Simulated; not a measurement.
# Tl2Cs2Se6Zn2, r2SCAN: a self-consistent calculation at fixed positions

Program: an electronic-structure code (development build), plane waves with its own PAW datasets. The cell is a known structure type with other elements put in, at an estimated volume. It was generated, and needn't be a real material.

## Input

Lengths are in Å, energies in eV and positions fractional. Keys for the starting density, mixing and convergence are left out.

```yaml
crystal:
  lattice:
    - [4.169219, 0.0, 0.0]
    - [2.084609, -8.055339, 0.0]
    - [0.0, 0.0, -11.02879]
  atoms:
    - { symbol: Tl, position: [0.0, 0.0, 0.0] }
    - { symbol: Tl, position: [0.0, 0.0, 0.5] }
    - { symbol: Cs, position: [0.74146, 0.51708, 0.75] }
    - { symbol: Cs, position: [0.25854, 0.48292, 0.25] }
    - { symbol: Se, position: [0.38274, 0.23452, 0.94461] }
    - { symbol: Se, position: [0.61726, 0.76548, 0.44461] }
    - { symbol: Se, position: [0.61726, 0.76548, 0.05539] }
    - { symbol: Se, position: [0.38274, 0.23452, 0.55539] }
    - { symbol: Se, position: [0.05479, 0.89042, 0.75] }
    - { symbol: Se, position: [0.94521, 0.10958, 0.25] }
    - { symbol: Zn, position: [0.46031, 0.07938, 0.75] }
    - { symbol: Zn, position: [0.53969, 0.92062, 0.25] }
kpoints:
  mp_grid: { grid: [5, 3, 2], shift: [0.5, 0.5, 0.0] }
magnetization:
  spin_polarized: false
scf:
  occupations: { method: methfessel_paxton, width: 0.0653 }
  lower_state_search: "off"
hamiltonian:
  pseudopotentials: { kind: paw }
  xc: r2scan
basis:
  ecutwfc: 500
```

## Result

- Free energy: -73818.2803 eV per cell, -6151.5234 eV per atom (its zero depends on the PAW datasets)
- Energy extrapolated to zero smearing: -73818.2803 eV per cell
- Valence electrons: 164
- k-points at the start of the run: 16
- Spin: not polarised

Electrons near each atom are the smooth valence density's integral over a sphere (radii in Å: Tl 1.40, Cs 1.40, Se 1.40, Zn 1.40). The spheres may overlap, only waves up to 11 Å⁻¹ are summed, and the values aren't ionic charges.

| Atom | Electrons |
|---|---|
| Tl 1 | 11.11 |
| Tl 2 | 11.11 |
| Cs 3 | 6.70 |
| Cs 4 | 6.70 |
| Se 5 | 14.99 |
| Se 6 | 14.99 |
| Se 7 | 14.99 |
| Se 8 | 14.99 |
| Se 9 | 15.08 |
| Se 10 | 15.08 |
| Zn 11 | 11.23 |
| Zn 12 | 11.23 |

Long-wave Fourier components of the smooth valence density, as its integral over the cell times exp(-iG·r), in electrons:

| h k l | d, Å | Re | Im |
|---|---|---|---|
| 0 1 0 | 8.055 | 57.4 | 0.00 |
| 0 1 1 | 6.505 | 10.2 | 0.00 |
| 0 1 -1 | 6.505 | -10.2 | 0.00 |
| 0 0 2 | 5.514 | 2.61 | 0.00 |
| 0 1 2 | 4.550 | -4.72 | 0.00 |
| 0 1 -2 | 4.550 | -4.72 | 0.00 |
| 1 0 0 | 4.036 | -15.3 | 0.00 |
| 1 1 0 | 4.036 | -15.3 | 0.00 |
| 0 2 0 | 4.028 | -8.14 | 0.00 |
| 1 0 1 | 3.790 | 15.8 | 0.00 |
| 1 0 -1 | 3.790 | -15.8 | 0.00 |
| 1 1 1 | 3.790 | -15.8 | 0.00 |
| 1 1 -1 | 3.790 | 15.8 | 0.00 |
| 0 2 1 | 3.783 | -3.54 | 0.00 |

This state isn't known to be the ground state.
